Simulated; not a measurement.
# B4Gd2Rh6, PBE +U: a self-consistent calculation at fixed positions

Program: an electronic-structure code (development build), plane waves with its own PAW datasets. The cell matches entry 1510706 of the Crystallography Open Database, at 1.039 times its volume per atom.

## Input

Lengths are in Å, energies in eV and positions fractional. Keys for the starting density, mixing and convergence are left out.

```yaml
crystal:
  lattice:
    - [10.9438134, 0.0, 0.0]
    - [-2.73595335, 4.73881502, 0.0]
    - [0.0, 0.0, 3.15168863]
  atoms:
    - { symbol: B, position: [0.16665, 0.6667, 0.0] }
    - { symbol: B, position: [0.66665, 0.6667, 0.0] }
    - { symbol: B, position: [0.3333, 0.3333, 0.0] }
    - { symbol: B, position: [0.8333, 0.3333, 0.0] }
    - { symbol: Gd, position: [0.0, 0.0, 0.0] }
    - { symbol: Gd, position: [0.5, 0.0, 0.0] }
    - { symbol: Rh, position: [0.25, 0.0, 0.5] }
    - { symbol: Rh, position: [0.75, 0.0, 0.5] }
    - { symbol: Rh, position: [0.25, 0.5, 0.5] }
    - { symbol: Rh, position: [0.75, 0.5, 0.5] }
    - { symbol: Rh, position: [0.0, 0.5, 0.5] }
    - { symbol: Rh, position: [0.5, 0.5, 0.5] }
kpoints:
  mp_grid: { grid: [2, 4, 6], shift: [0.5, 0.0, 0.5] }
magnetization:
  spin_polarized: true
scf:
  occupations: { method: fermi_dirac }
hamiltonian:
  pseudopotentials: { kind: paw }
  xc: pbe
  hubbard:
    projectors: atomic
    sites:
      - { species: Gd, l: f, u_eff: 2.87 }
      - { species: Rh, l: d, u_eff: 1.63 }
basis:
  ecutwfc: 420
```

## Result

- Free energy: -57709.0278 eV per cell, -4809.0856 eV per atom (its zero depends on the PAW datasets)
- Energy extrapolated to zero smearing: -57708.9312 eV per cell
- Valence electrons: 150
- k-points at the start of the run: 12
- Spin: collinear
- Total spin moment of the cell: about 14.4 μB

Electrons near each atom are the smooth valence density's integral over a sphere (radii in Å: B 1.15, Gd 1.40, Rh 1.40). The spheres may overlap, only waves up to 11 Å⁻¹ are summed, and the values aren't ionic charges. The spin moments are the program's own, from other spheres that don't overlap.

| Atom | Electrons | Spin moment, μB |
|---|---|---|
| B 1 | 2.90 | -0.01 |
| B 2 | 2.90 | -0.01 |
| B 3 | 2.90 | -0.01 |
| B 4 | 2.90 | -0.01 |
| Gd 5 | 15.72 | 7.12 |
| Gd 6 | 15.72 | 7.12 |
| Rh 7 | 16.60 | -0.02 |
| Rh 8 | 16.60 | -0.02 |
| Rh 9 | 16.60 | -0.02 |
| Rh 10 | 16.60 | -0.02 |
| Rh 11 | 16.59 | -0.02 |
| Rh 12 | 16.59 | -0.02 |

Long-wave Fourier components of the smooth valence density, as its integral over the cell times exp(-iG·r), in electrons:

| h k l | d, Å | Re | Im |
|---|---|---|---|
| 0 1 0 | 4.739 | -4.40 | 0.00 |
| 2 0 0 | 4.739 | -4.40 | 0.00 |
| 2 -1 0 | 4.739 | -4.40 | 0.00 |
| 0 0 1 | 3.152 | -39.6 | 0.00 |
| 2 1 0 | 2.736 | 3.50 | 0.00 |
| 2 -2 0 | 2.736 | 3.47 | 0.00 |
| 4 -1 0 | 2.736 | 3.50 | 0.00 |
| 0 1 1 | 2.624 | 35.1 | 0.00 |
| 0 1 -1 | 2.624 | 35.1 | 0.00 |
| 2 0 1 | 2.624 | 35.1 | 0.00 |
| 2 0 -1 | 2.624 | 35.1 | 0.00 |
| 2 -1 1 | 2.624 | 35.1 | 0.00 |
| 2 -1 -1 | 2.624 | 35.1 | 0.00 |
| 0 2 0 | 2.369 | 65.0 | 0.00 |

This state isn't known to be the ground state.
